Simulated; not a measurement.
# Ir2As2Ag2, r2SCANh: a self-consistent calculation at fixed positions

Program: an electronic-structure code (development build), plane waves with its own PAW datasets. The cell is a known structure type with other elements put in, at an estimated volume. It was generated, and needn't be a real material.

## Input

Lengths are in Å, energies in eV and positions fractional. Keys for the starting density, mixing and convergence are left out.

```yaml
crystal:
  lattice:
    - [2.030967, 3.517737, 0.0]
    - [-2.030967, 3.517737, 0.0]
    - [0.0, 0.0, 7.9757]
  atoms:
    - { symbol: Ir, position: [0.0, 0.0, 0.0], spin: 1.0 }
    - { symbol: Ir, position: [0.0, 0.0, 0.5], spin: -1.0 }
    - { symbol: As, position: [0.3333, 0.3334, 0.25], spin: 0.0 }
    - { symbol: As, position: [0.6666, 0.6667, 0.75], spin: 0.0 }
    - { symbol: Ag, position: [0.3333, 0.3334, 0.75], spin: 0.0 }
    - { symbol: Ag, position: [0.6666, 0.6667, 0.25], spin: 0.0 }
kpoints:
  mp_grid: { grid: [3, 3, 1], shift: [0, 0, 0] }
magnetization:
  spin_polarized: true
scf:
  occupations: { method: fermi_dirac }
hamiltonian:
  pseudopotentials: { kind: paw }
  xc: r2scanh
basis:
  ecutwfc: 500
```

## Result

The hybrid ran on the mesh above. Its free energy and density were then corrected to a 5×5×3 mesh, by adding the change that an r2SCAN run showed between the two meshes.

- Free energy: -48822.9374 eV per cell, -8137.1562 eV per atom (its zero depends on the PAW datasets)
- Valence electrons: 102
- k-points at the start of the run: 4
- Spin: collinear
- Total spin moment of the cell: about -0.3 μB

Electrons near each atom are the smooth valence density's integral over a sphere (radii in Å: Ir 1.40, As 1.40, Ag 1.40). The spheres may overlap, only waves up to 11 Å⁻¹ are summed, and the values aren't ionic charges. The spin moments are the program's own, from other spheres that don't overlap.

| Atom | Electrons | Spin moment, μB |
|---|---|---|
| Ir 1 | 15.57 | -0.37 |
| Ir 2 | 15.57 | -0.37 |
| As 3 | 14.25 | 0.01 |
| As 4 | 14.25 | 0.01 |
| Ag 5 | 18.42 | 0.01 |
| Ag 6 | 18.42 | 0.01 |

Long-wave Fourier components of the smooth valence density, as its integral over the cell times exp(-iG·r), in electrons:

| h k l | d, Å | Re | Im |
|---|---|---|---|
| 0 0 2 | 3.988 | -28.0 | 0.00 |
| 0 1 0 | 3.518 | -2.09 | 0.01 |
| 1 0 0 | 3.518 | -2.09 | -0.01 |
| 1 1 0 | 3.518 | -2.08 | 0.00 |
| 0 1 1 | 3.219 | 4.81 | 0.00 |
| 0 1 -1 | 3.219 | -4.81 | 0.00 |
| 1 0 1 | 3.219 | 4.81 | 0.00 |
| 1 0 -1 | 3.219 | -4.81 | 0.00 |
| 1 1 1 | 3.219 | -4.81 | 0.00 |
| 1 1 -1 | 3.219 | 4.81 | 0.00 |
| 0 1 2 | 2.638 | 37.8 | -0.01 |
| 0 1 -2 | 2.638 | 37.8 | -0.01 |
| 1 0 2 | 2.638 | 37.8 | 0.01 |
| 1 0 -2 | 2.638 | 37.8 | 0.01 |

This state isn't known to be the ground state.
